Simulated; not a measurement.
# CdRb2Se2O6, a composed functional: a self-consistent calculation at fixed positions

Program: an electronic-structure code (development build), plane waves with its own PAW datasets. The cell is strained, with displaced atoms. It was generated, and needn't be a real material.

## Input

Lengths are in Å, energies in eV and positions fractional. Keys for the starting density, mixing and convergence are left out.

```yaml
crystal:
  lattice:
    - [5.729712, -0.000769, 0.005002]
    - [-2.865522, 4.967863, -0.006399]
    - [-2.859375, 1.651079, 6.531669]
  atoms:
    - { symbol: Cd, position: [0.96285, 0.995334, 0.001093] }
    - { symbol: Rb, position: [0.800787, 0.182357, 0.410869] }
    - { symbol: Rb, position: [0.174214, 0.801676, 0.544204] }
    - { symbol: Se, position: [0.721379, 0.396433, 0.897011] }
    - { symbol: Se, position: [0.422433, 0.675229, 0.141709] }
    - { symbol: O, position: [0.717758, 0.21099, 0.755146] }
    - { symbol: O, position: [0.756707, 0.699219, 0.810602] }
    - { symbol: O, position: [0.225162, 0.232644, 0.744616] }
    - { symbol: O, position: [0.274931, 0.750659, 0.221025] }
    - { symbol: O, position: [0.702454, 0.72997, 0.241053] }
    - { symbol: O, position: [0.266739, 0.330776, 0.244531] }
kpoints:
  mp_grid: { grid: [4, 4, 3], shift: [0.5, 0.0, 0.5] }
magnetization:
  spin_polarized: false
scf:
  occupations: { method: fermi_dirac }
  lower_state_search: "off"
hamiltonian:
  pseudopotentials: { kind: paw }
  xc: { exchange: r2scan, correlation: pbe }
basis:
  ecutwfc: 500
```

## Result

- Free energy: -29181.7286 eV per cell, -2652.8844 eV per atom (its zero depends on the PAW datasets)
- Energy extrapolated to zero smearing: -29181.7282 eV per cell
- Valence electrons: 106
- k-points at the start of the run: 24
- Spin: not polarised

Electrons near each atom are the smooth valence density's integral over a sphere (radii in Å: Cd 1.40, Rb 1.40, Se 1.40, O 0.95). The spheres may overlap, only waves up to 11 Å⁻¹ are summed, and the values aren't ionic charges.

| Atom | Electrons |
|---|---|
| Cd 1 | 18.64 |
| Rb 2 | 7.50 |
| Rb 3 | 7.49 |
| Se 4 | 16.62 |
| Se 5 | 19.49 |
| O 6 | 5.73 |
| O 7 | 5.99 |
| O 8 | 5.46 |
| O 9 | 6.15 |
| O 10 | 6.37 |
| O 11 | 5.81 |

Long-wave Fourier components of the smooth valence density, as its integral over the cell times exp(-iG·r), in electrons:

| h k l | d, Å | Re | Im |
|---|---|---|---|
| 0 0 1 | 6.535 | 28.8 | -4.77 |
| 0 1 0 | 4.817 | 1.80 | 4.77 |
| 1 0 0 | 4.812 | 4.05 | 10.3 |
| 1 -1 -1 | 4.809 | -5.46 | 5.25 |
| 1 -1 0 | 4.433 | 11.2 | 6.96 |
| 0 1 1 | 4.428 | 20.6 | 4.78 |
| 1 0 -1 | 4.426 | 20.2 | 1.84 |
| 0 1 -1 | 3.492 | -19.0 | 2.36 |
| 1 0 1 | 3.489 | -14.2 | 19.6 |
| 1 -1 -2 | 3.484 | -17.8 | -3.26 |
| 0 0 2 | 3.268 | -5.75 | 2.08 |
| 1 -1 1 | 3.080 | 36.5 | -0.10 |
| 1 0 -2 | 3.076 | 45.3 | -0.92 |
| 0 1 2 | 3.075 | 36.5 | -3.95 |

This state isn't known to be the ground state.
